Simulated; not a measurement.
# Dy2Au4, PBE: a self-consistent calculation at fixed positions

Program: an electronic-structure code (development build), plane waves with its own PAW datasets. The cell is strained, with displaced atoms. It was generated, and needn't be a real material.

## Input

Lengths are in Å, energies in eV and positions fractional. Keys for the starting density, mixing and convergence are left out.

```yaml
crystal:
  lattice:
    - [-1.917948, 1.943909, 4.628402]
    - [3.748164, -0.059111, -0.011786]
    - [1.799727, 5.647643, -4.601282]
  atoms:
    - { symbol: Dy, position: [0.991558, 0.974261, 0.998965] }
    - { symbol: Dy, position: [0.532012, 0.03145, 0.499121] }
    - { symbol: Au, position: [0.496572, 0.284795, 0.824473] }
    - { symbol: Au, position: [0.941744, 0.306818, 0.337891] }
    - { symbol: Au, position: [0.999128, 0.676562, 0.62697] }
    - { symbol: Au, position: [0.530991, 0.713743, 0.171929] }
kpoints:
  mp_grid: { grid: [4, 5, 3], shift: [0.5, 0.0, 0.5] }
magnetization:
  spin_polarized: true
scf:
  occupations: { method: fermi_dirac, width: 0.0172 }
hamiltonian:
  pseudopotentials: { kind: paw }
  xc: pbe
basis:
  ecutwfc: 420
```

## Result

- Free energy: -73811.8643 eV per cell, -12301.9774 eV per atom (its zero depends on the PAW datasets)
- Energy extrapolated to zero smearing: -73811.8500 eV per cell
- Valence electrons: 116
- k-points at the start of the run: 30
- Spin: collinear
- Total spin moment of the cell: about 9.4 μB

Electrons near each atom are the smooth valence density's integral over a sphere (radii in Å: Dy 1.40, Au 1.40). The spheres may overlap, only waves up to 11 Å⁻¹ are summed, and the values aren't ionic charges. The spin moments are the program's own, from other spheres that don't overlap.

| Atom | Electrons | Spin moment, μB |
|---|---|---|
| Dy 1 | 17.77 | 4.61 |
| Dy 2 | 17.92 | 4.63 |
| Au 3 | 17.83 | -0.01 |
| Au 4 | 17.97 | 0.00 |
| Au 5 | 17.89 | 0.00 |
| Au 6 | 17.90 | -0.01 |

Long-wave Fourier components of the smooth valence density, as its integral over the cell times exp(-iG·r), in electrons:

| h k l | d, Å | Re | Im |
|---|---|---|---|
| 0 0 1 | 7.002 | -5.20 | -2.13 |
| 1 0 0 | 4.796 | -0.47 | 12.4 |
| 1 0 -1 | 4.616 | -8.31 | -2.61 |
| 1 0 1 | 3.518 | 6.16 | -4.77 |
| 0 0 2 | 3.501 | 6.27 | -1.43 |
| 1 -1 -1 | 3.479 | 1.27 | -0.05 |
| 0 1 0 | 3.464 | 10.9 | -1.08 |
| 1 -1 0 | 3.351 | -5.95 | -4.08 |
| 1 0 -2 | 3.311 | 10.9 | 2.10 |
| 0 1 1 | 3.265 | 7.38 | 3.14 |
| 0 1 -1 | 2.967 | 0.08 | 3.34 |
| 1 -1 -2 | 2.924 | -0.46 | -0.67 |
| 1 -1 1 | 2.709 | 64.7 | 2.27 |
| 0 1 2 | 2.625 | 60.8 | 5.85 |

This state isn't known to be the ground state. An open f shell has many self-consistent states, and a run often ends in a higher one.
